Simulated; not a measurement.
# Sr2In2H2, PBE with spin-orbit coupling: a self-consistent calculation at fixed positions

Program: an electronic-structure code (development build), plane waves with its own PAW datasets. The cell is a known structure type with other elements put in, then strained and with its atoms displaced. It was generated, and needn't be a real material.

## Input

Lengths are in Å, energies in eV and positions fractional. Keys for the starting density, mixing and convergence are left out.

```yaml
crystal:
  lattice:
    - [4.311789, 0.083629, 0.027048]
    - [0.083629, 3.967182, -0.074637]
    - [0.045867, -0.126565, 6.815223]
  atoms:
    - { symbol: Sr, position: [0.258263, 0.22338, 0.23047] }
    - { symbol: Sr, position: [0.755299, 0.754587, 0.842835] }
    - { symbol: In, position: [0.249362, 0.29968, 0.627596] }
    - { symbol: In, position: [0.738017, 0.74485, 0.341349] }
    - { symbol: H, position: [0.759754, 0.222071, 0.996915] }
    - { symbol: H, position: [0.259203, 0.757543, 0.029285] }
kpoints:
  mp_grid: { grid: [4, 5, 3], shift: [0.0, 0.5, 0.5] }
magnetization:
  noncollinear: true
  spin_orbit: true
scf:
  occupations: { method: fermi_dirac }
hamiltonian:
  pseudopotentials: { kind: paw_fr }
  xc: pbe
basis:
  ecutwfc: 420
```

## Result

- Free energy: -18320.6239 eV per cell, -3053.4373 eV per atom (its zero depends on the PAW datasets)
- Energy extrapolated to zero smearing: -18320.5804 eV per cell
- Valence electrons: 48
- k-points at the start of the run: 31
- Spin: spinor wavefunctions, with every site's spin moment under 0.01 μB

Electrons near each atom are the smooth valence density's integral over a sphere (radii in Å: Sr 1.40, In 1.40, H 0.66). The spheres may overlap, only waves up to 11 Å⁻¹ are summed, and the values aren't ionic charges.

| Atom | Electrons |
|---|---|
| Sr 1 | 8.28 |
| Sr 2 | 8.17 |
| In 3 | 11.53 |
| In 4 | 11.55 |
| H 5 | 0.66 |
| H 6 | 0.64 |

Long-wave Fourier components of the smooth valence density, as its integral over the cell times exp(-iG·r), in electrons:

| h k l | d, Å | Re | Im |
|---|---|---|---|
| 0 0 1 | 6.811 | -6.70 | -2.89 |
| 1 0 0 | 4.309 | -0.81 | -0.02 |
| 0 1 0 | 3.963 | -1.76 | 0.53 |
| 1 0 1 | 3.665 | 3.51 | 4.89 |
| 1 0 -1 | 3.618 | -2.71 | 2.75 |
| 0 1 -1 | 3.483 | -0.92 | 5.79 |
| 0 0 2 | 3.406 | -9.26 | 2.61 |
| 0 1 1 | 3.370 | 5.60 | 0.88 |
| 1 1 0 | 2.978 | -22.1 | 1.22 |
| 1 -1 0 | 2.859 | 21.1 | 1.78 |
| 1 1 -1 | 2.747 | 9.75 | -2.51 |
| 1 1 1 | 2.710 | 4.07 | 0.56 |
| 1 0 2 | 2.690 | -17.5 | -0.53 |
| 1 -1 1 | 2.671 | -8.80 | -3.03 |

This state isn't known to be the ground state.
